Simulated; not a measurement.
# Na8C8, PBE: a self-consistent calculation at fixed positions

Program: an electronic-structure code (development build), plane waves with its own PAW datasets. The cell matches entry 1521140 of the Crystallography Open Database, at 1.022 times its volume per atom.

## Input

Lengths are in Å, energies in eV and positions fractional. Keys for the starting density, mixing and convergence are left out.

```yaml
crystal:
  lattice:
    - [0.0, 6.826849, 0.0]
    - [6.826849, 0.0, 0.0]
    - [3.413424, 3.413424, -6.415908]
  atoms:
    - { symbol: Na, position: [0.25, 0.4446, 0.5] }
    - { symbol: Na, position: [0.4446, 0.75, 0.0] }
    - { symbol: Na, position: [0.75, 0.0554, 0.5] }
    - { symbol: Na, position: [0.0554, 0.25, 0.0] }
    - { symbol: Na, position: [0.75, 0.5554, 0.5] }
    - { symbol: Na, position: [0.5554, 0.25, 0.0] }
    - { symbol: Na, position: [0.25, 0.9446, 0.5] }
    - { symbol: Na, position: [0.9446, 0.75, 1.0] }
    - { symbol: C, position: [0.4378, 0.1878, 0.75] }
    - { symbol: C, position: [0.1878, 0.3122, 0.25] }
    - { symbol: C, position: [0.3122, 0.0622, 0.75] }
    - { symbol: C, position: [0.0622, 0.4378, 0.25] }
    - { symbol: C, position: [0.5622, 0.8122, 0.25] }
    - { symbol: C, position: [0.8122, 0.6878, 0.75] }
    - { symbol: C, position: [0.6878, 0.9378, 0.25] }
    - { symbol: C, position: [0.9378, 0.5622, 0.75] }
kpoints:
  mp_grid: { grid: [3, 3, 3], shift: [0.0, 0.0, 0.5] }
magnetization:
  spin_polarized: false
scf:
  occupations: { method: fermi_dirac }
  lower_state_search: "off"
hamiltonian:
  pseudopotentials: { kind: paw }
  xc: pbe
basis:
  ecutwfc: 420
```

## Result

- Free energy: -13894.8819 eV per cell, -868.4301 eV per atom (its zero depends on the PAW datasets)
- Energy extrapolated to zero smearing: -13894.8819 eV per cell
- Valence electrons: 104
- k-points at the start of the run: 6
- Spin: not polarised

Electrons near each atom are the smooth valence density's integral over a sphere (radii in Å: Na 1.40, C 1.06). The spheres may overlap, only waves up to 11 Å⁻¹ are summed, and the values aren't ionic charges.

| Atom | Electrons |
|---|---|
| Na 1 | 8.27 |
| Na 2 | 8.27 |
| Na 3 | 8.27 |
| Na 4 | 8.27 |
| Na 5 | 8.27 |
| Na 6 | 8.27 |
| Na 7 | 8.27 |
| Na 8 | 8.27 |
| C 9 | 4.30 |
| C 10 | 4.30 |
| C 11 | 4.30 |
| C 12 | 4.30 |
| C 13 | 4.30 |
| C 14 | 4.30 |
| C 15 | 4.30 |
| C 16 | 4.30 |

Long-wave Fourier components of the smooth valence density, as its integral over the cell times exp(-iG·r), in electrons:

| h k l | d, Å | Re | Im |
|---|---|---|---|
| 1 1 0 | 3.857 | -20.5 | 0.00 |
| 1 1 2 | 3.857 | 20.5 | 0.00 |
| 1 -1 1 | 3.857 | 20.5 | 0.00 |
| 1 -1 -1 | 3.857 | -20.5 | 0.00 |
| 0 2 1 | 3.413 | -34.6 | 0.00 |
| 2 0 1 | 3.413 | 34.6 | 0.00 |
| 0 0 2 | 3.208 | 33.8 | 0.00 |
| 0 2 0 | 3.014 | -6.24 | 0.00 |
| 2 0 0 | 3.014 | -6.24 | 0.00 |
| 0 2 2 | 3.014 | -6.24 | 0.00 |
| 2 0 2 | 3.014 | -6.24 | 0.00 |
| 1 2 1 | 2.970 | -13.1 | 0.00 |
| 1 2 2 | 2.970 | 13.1 | 0.00 |
| 1 -2 0 | 2.970 | -13.1 | 0.00 |

This state isn't known to be the ground state.
